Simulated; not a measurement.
# YTaBa2O6, r2SCAN: a self-consistent calculation at fixed positions

Program: an electronic-structure code (development build), plane waves with its own PAW datasets. The cell matches entry 7117503 of the Crystallography Open Database, at 0.990 times its volume per atom.

## Input

Lengths are in Å, energies in eV and positions fractional. Keys for the starting density, mixing and convergence are left out.

```yaml
crystal:
  lattice:
    - [0.0, 4.200474, 4.200474]
    - [4.200474, 0.0, 4.200474]
    - [4.200474, 4.200474, 0.0]
  atoms:
    - { symbol: "Y", position: [0.0, 0.0, 0.0] }
    - { symbol: Ta, position: [0.5, 0.5, 0.5] }
    - { symbol: Ba, position: [0.25, 0.25, 0.25] }
    - { symbol: Ba, position: [0.75, 0.75, 0.75] }
    - { symbol: O, position: [0.74, 0.26, 0.26] }
    - { symbol: O, position: [0.26, 0.74, 0.26] }
    - { symbol: O, position: [0.26, 0.74, 0.74] }
    - { symbol: O, position: [0.74, 0.26, 0.74] }
    - { symbol: O, position: [0.26, 0.26, 0.74] }
    - { symbol: O, position: [0.74, 0.74, 0.26] }
kpoints:
  mp_grid: { grid: [4, 4, 4], shift: [0.0, 0.0, 0.0] }
magnetization:
  spin_polarized: false
scf:
  occupations: { method: tetrahedron }
  lower_state_search: "off"
hamiltonian:
  pseudopotentials: { kind: paw }
  xc: r2scan
basis:
  ecutwfc: 500
```

## Result

- Free energy: -29163.4842 eV per cell, -2916.3484 eV per atom (its zero depends on the PAW datasets)
- Valence electrons: 80
- k-points at the start of the run: 8
- Spin: not polarised

Electrons near each atom are the smooth valence density's integral over a sphere (radii in Å: Y 1.40, Ta 1.40, Ba 1.40, O 0.95). The spheres may overlap, only waves up to 11 Å⁻¹ are summed, and the values aren't ionic charges.

| Atom | Electrons |
|---|---|
| Y 1 | 9.30 |
| Ta 2 | 11.70 |
| Ba 3 | 7.36 |
| Ba 4 | 7.36 |
| O 5 | 5.77 |
| O 6 | 5.77 |
| O 7 | 5.77 |
| O 8 | 5.77 |
| O 9 | 5.77 |
| O 10 | 5.77 |

Long-wave Fourier components of the smooth valence density, as its integral over the cell times exp(-iG·r), in electrons:

| h k l | d, Å | Re | Im |
|---|---|---|---|
| 0 0 1 | 4.850 | -3.65 | 0.00 |
| 0 1 0 | 4.850 | -3.65 | 0.00 |
| 1 0 0 | 4.850 | -3.65 | 0.00 |
| 1 1 1 | 4.850 | -3.65 | 0.00 |
| 0 1 1 | 4.200 | 15.6 | 0.00 |
| 1 0 1 | 4.200 | 15.6 | 0.00 |
| 1 1 0 | 4.200 | 15.6 | 0.00 |
| 0 1 -1 | 2.970 | 9.30 | 0.00 |
| 1 0 -1 | 2.970 | 9.30 | 0.00 |
| 1 1 2 | 2.970 | 9.30 | 0.00 |
| 1 2 1 | 2.970 | 9.30 | 0.00 |
| 1 -1 0 | 2.970 | 9.30 | 0.00 |
| 2 1 1 | 2.970 | 9.30 | 0.00 |
| 0 1 2 | 2.533 | -0.37 | 0.00 |

This state isn't known to be the ground state.
